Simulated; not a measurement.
# Fe2Au2Si2, PBE: a self-consistent calculation at fixed positions

Program: an electronic-structure code (development build), plane waves with its own PAW datasets. The cell is a known structure type with other elements put in, then strained and with its atoms displaced. It was generated, and needn't be a real material.

## Input

Lengths are in Å, energies in eV and positions fractional. Keys for the starting density, mixing and convergence are left out.

```yaml
crystal:
  lattice:
    - [4.097833, 0.000736, 0.000369]
    - [-2.048279, 3.44054, 0.10275]
    - [0.000596, 0.191974, 6.640036]
  atoms:
    - { symbol: Fe, position: [0.039526, 0.006159, 0.504924] }
    - { symbol: Au, position: [0.68064, 0.335868, 0.191478] }
    - { symbol: Au, position: [0.615965, 0.337155, 0.804539] }
    - { symbol: Fe, position: [0.043863, 0.022585, 0.003648] }
    - { symbol: Si, position: [0.363727, 0.728866, 0.326035] }
    - { symbol: Si, position: [0.300162, 0.616804, 0.715217] }
kpoints:
  mp_grid: { grid: [5, 5, 3], shift: [0.0, 0.5, 0.0] }
magnetization:
  spin_polarized: false
scf:
  occupations: { method: fermi_dirac }
  lower_state_search: "off"
hamiltonian:
  pseudopotentials: { kind: paw }
  xc: pbe
basis:
  ecutwfc: 420
```

## Result

- Free energy: -36527.7942 eV per cell, -6087.9657 eV per atom (its zero depends on the PAW datasets)
- Energy extrapolated to zero smearing: -36527.6451 eV per cell
- Valence electrons: 78
- k-points at the start of the run: 38
- Spin: not polarised

Electrons near each atom are the smooth valence density's integral over a sphere (radii in Å: Fe 1.40, Au 1.40, Si 1.40). The spheres may overlap, only waves up to 11 Å⁻¹ are summed, and the values aren't ionic charges.

| Atom | Electrons |
|---|---|
| Fe 1 | 15.46 |
| Au 2 | 18.21 |
| Au 3 | 18.32 |
| Fe 4 | 15.63 |
| Si 5 | 3.64 |
| Si 6 | 3.82 |

Long-wave Fourier components of the smooth valence density, as its integral over the cell times exp(-iG·r), in electrons:

| h k l | d, Å | Re | Im |
|---|---|---|---|
| 0 0 1 | 6.631 | 9.76 | 0.53 |
| 1 0 0 | 3.520 | 7.04 | 11.7 |
| 1 -1 0 | 3.519 | 13.0 | -25.7 |
| 0 1 0 | 3.437 | 9.71 | -22.1 |
| 0 0 2 | 3.316 | 3.00 | -1.24 |
| 1 0 1 | 3.149 | -1.52 | 3.71 |
| 1 -1 -1 | 3.148 | -4.15 | -12.0 |
| 0 1 1 | 3.127 | -3.92 | -9.91 |
| 1 0 -1 | 3.071 | -7.39 | 10.1 |
| 1 -1 1 | 3.071 | -0.89 | -2.59 |
| 0 1 -1 | 2.980 | -4.26 | -7.97 |
| 0 1 2 | 2.459 | 27.0 | 9.15 |
| 1 0 2 | 2.451 | 29.6 | -18.8 |
| 1 -1 -2 | 2.450 | 24.8 | 7.69 |

This state isn't known to be the ground state.
